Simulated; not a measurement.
# Ge8Li4Ca4, r2SCAN: a self-consistent calculation at fixed positions

Program: an electronic-structure code (development build), plane waves with its own PAW datasets. The cell is a known structure type with other elements put in, at an estimated volume. It was generated, and needn't be a real material.

## Input

Lengths are in Å, energies in eV and positions fractional. Keys for the starting density, mixing and convergence are left out.

```yaml
crystal:
  lattice:
    - [8.166681, 0.0, 0.0]
    - [0.0, 3.888896, 0.0]
    - [0.0, 0.0, 10.940078]
  atoms:
    - { symbol: Ge, position: [0.23, 0.25, 0.431] }
    - { symbol: Ge, position: [0.27, 0.75, 0.931] }
    - { symbol: Ge, position: [0.73, 0.25, 0.069] }
    - { symbol: Ge, position: [0.77, 0.75, 0.569] }
    - { symbol: Li, position: [0.998, 0.25, 0.613] }
    - { symbol: Li, position: [0.502, 0.75, 0.113] }
    - { symbol: Li, position: [0.498, 0.25, 0.887] }
    - { symbol: Li, position: [0.002, 0.75, 0.387] }
    - { symbol: Ge, position: [0.664, 0.25, 0.674] }
    - { symbol: Ge, position: [0.836, 0.75, 0.174] }
    - { symbol: Ge, position: [0.164, 0.25, 0.826] }
    - { symbol: Ge, position: [0.336, 0.75, 0.326] }
    - { symbol: Ca, position: [0.135, 0.25, 0.136] }
    - { symbol: Ca, position: [0.365, 0.75, 0.636] }
    - { symbol: Ca, position: [0.635, 0.25, 0.364] }
    - { symbol: Ca, position: [0.865, 0.75, 0.864] }
kpoints:
  mp_grid: { grid: [3, 5, 2], shift: [0.0, 0.0, 0.5] }
magnetization:
  spin_polarized: false
scf:
  occupations: { method: gaussian, width: 0.0482 }
  lower_state_search: "off"
hamiltonian:
  pseudopotentials: { kind: paw }
  xc: r2scan
basis:
  ecutwfc: 500
```

## Result

- Free energy: -42539.4469 eV per cell, -2658.7154 eV per atom (its zero depends on the PAW datasets)
- Energy extrapolated to zero smearing: -42539.4438 eV per cell
- Valence electrons: 164
- k-points at the start of the run: 6
- Spin: not polarised

Electrons near each atom are the smooth valence density's integral over a sphere (radii in Å: Ge 1.40, Li 1.40, Ca 1.40). The spheres may overlap, only waves up to 11 Å⁻¹ are summed, and the values aren't ionic charges.

| Atom | Electrons |
|---|---|
| Ge 1 | 13.08 |
| Ge 2 | 13.08 |
| Ge 3 | 13.08 |
| Ge 4 | 13.08 |
| Li 5 | 2.71 |
| Li 6 | 2.71 |
| Li 7 | 2.71 |
| Li 8 | 2.71 |
| Ge 9 | 13.10 |
| Ge 10 | 13.10 |
| Ge 11 | 13.10 |
| Ge 12 | 13.10 |
| Ca 13 | 8.38 |
| Ca 14 | 8.38 |
| Ca 15 | 8.38 |
| Ca 16 | 8.38 |

Long-wave Fourier components of the smooth valence density, as its integral over the cell times exp(-iG·r), in electrons:

| h k l | d, Å | Re | Im |
|---|---|---|---|
| 1 0 1 | 6.544 | 13.2 | 0.00 |
| 1 0 -1 | 6.544 | 13.2 | 0.00 |
| 0 0 2 | 5.470 | 0.53 | 0.00 |
| 1 0 2 | 4.545 | 46.5 | 0.00 |
| 1 0 -2 | 4.545 | -46.5 | 0.00 |
| 2 0 0 | 4.083 | -59.4 | 0.00 |
| 2 0 1 | 3.826 | 9.60 | 0.00 |
| 2 0 -1 | 3.826 | -9.60 | 0.00 |
| 0 1 1 | 3.664 | 6.45 | 0.00 |
| 0 1 -1 | 3.664 | -6.45 | 0.00 |
| 1 1 1 | 3.343 | 9.17 | 0.00 |
| 1 1 -1 | 3.343 | 9.17 | 0.00 |
| 1 -1 1 | 3.343 | -9.17 | 0.00 |
| 1 -1 -1 | 3.343 | -9.17 | 0.00 |

This state isn't known to be the ground state.
